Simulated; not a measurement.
# Ba2CaMoO6, r2SCAN: a self-consistent calculation at fixed positions

Program: an electronic-structure code (development build), plane waves with its own PAW datasets. The cell matches entry 1563078 of the Crystallography Open Database, at 1.008 times its volume per atom.

## Input

Lengths are in Å, energies in eV and positions fractional. Keys for the starting density, mixing and convergence are left out.

```yaml
crystal:
  lattice:
    - [0.0, 4.200773, 4.200773]
    - [4.200773, 0.0, 4.200773]
    - [4.200773, 4.200773, 0.0]
  atoms:
    - { symbol: Ba, position: [0.25, 0.25, 0.25] }
    - { symbol: Ba, position: [0.75, 0.75, 0.75] }
    - { symbol: Ca, position: [0.0, 0.0, 0.0] }
    - { symbol: Mo, position: [0.5, 0.5, 0.5] }
    - { symbol: O, position: [0.72814, 0.27186, 0.27186] }
    - { symbol: O, position: [0.27186, 0.72814, 0.27186] }
    - { symbol: O, position: [0.27186, 0.72814, 0.72814] }
    - { symbol: O, position: [0.72814, 0.27186, 0.72814] }
    - { symbol: O, position: [0.27186, 0.27186, 0.72814] }
    - { symbol: O, position: [0.72814, 0.72814, 0.27186] }
kpoints:
  mp_grid: { grid: [4, 4, 4], shift: [0.0, 0.0, 0.0] }
magnetization:
  spin_polarized: false
scf:
  occupations: { method: methfessel_paxton, width: 0.0125 }
  lower_state_search: "off"
hamiltonian:
  pseudopotentials: { kind: paw }
  xc: r2scan
basis:
  ecutwfc: 500
```

## Result

- Free energy: -22143.5648 eV per cell, -2214.3565 eV per atom (its zero depends on the PAW datasets)
- Energy extrapolated to zero smearing: -22143.5648 eV per cell
- Valence electrons: 80
- k-points at the start of the run: 8
- Spin: not polarised

Electrons near each atom are the smooth valence density's integral over a sphere (radii in Å: Ba 1.40, Ca 1.40, Mo 1.40, O 0.95). The spheres may overlap, only waves up to 11 Å⁻¹ are summed, and the values aren't ionic charges.

| Atom | Electrons |
|---|---|
| Ba 1 | 7.34 |
| Ba 2 | 7.34 |
| Ca 3 | 8.77 |
| Mo 4 | 13.74 |
| O 5 | 5.75 |
| O 6 | 5.75 |
| O 7 | 5.75 |
| O 8 | 5.75 |
| O 9 | 5.75 |
| O 10 | 5.75 |

Long-wave Fourier components of the smooth valence density, as its integral over the cell times exp(-iG·r), in electrons:

| h k l | d, Å | Re | Im |
|---|---|---|---|
| 0 0 1 | 4.851 | -7.39 | 0.00 |
| 0 1 0 | 4.851 | -7.39 | 0.00 |
| 1 0 0 | 4.851 | -7.39 | 0.00 |
| 1 1 1 | 4.851 | -7.39 | 0.00 |
| 0 1 1 | 4.201 | 16.9 | 0.00 |
| 1 0 1 | 4.201 | 16.9 | 0.00 |
| 1 1 0 | 4.201 | 16.9 | 0.00 |
| 0 1 -1 | 2.970 | 11.3 | 0.00 |
| 1 0 -1 | 2.970 | 11.3 | 0.00 |
| 1 1 2 | 2.970 | 11.3 | 0.00 |
| 1 -1 0 | 2.970 | 11.3 | 0.00 |
| 1 2 1 | 2.970 | 11.3 | 0.00 |
| 2 1 1 | 2.970 | 11.3 | 0.00 |
| 0 2 1 | 2.533 | -0.25 | 0.00 |

This state isn't known to be the ground state.
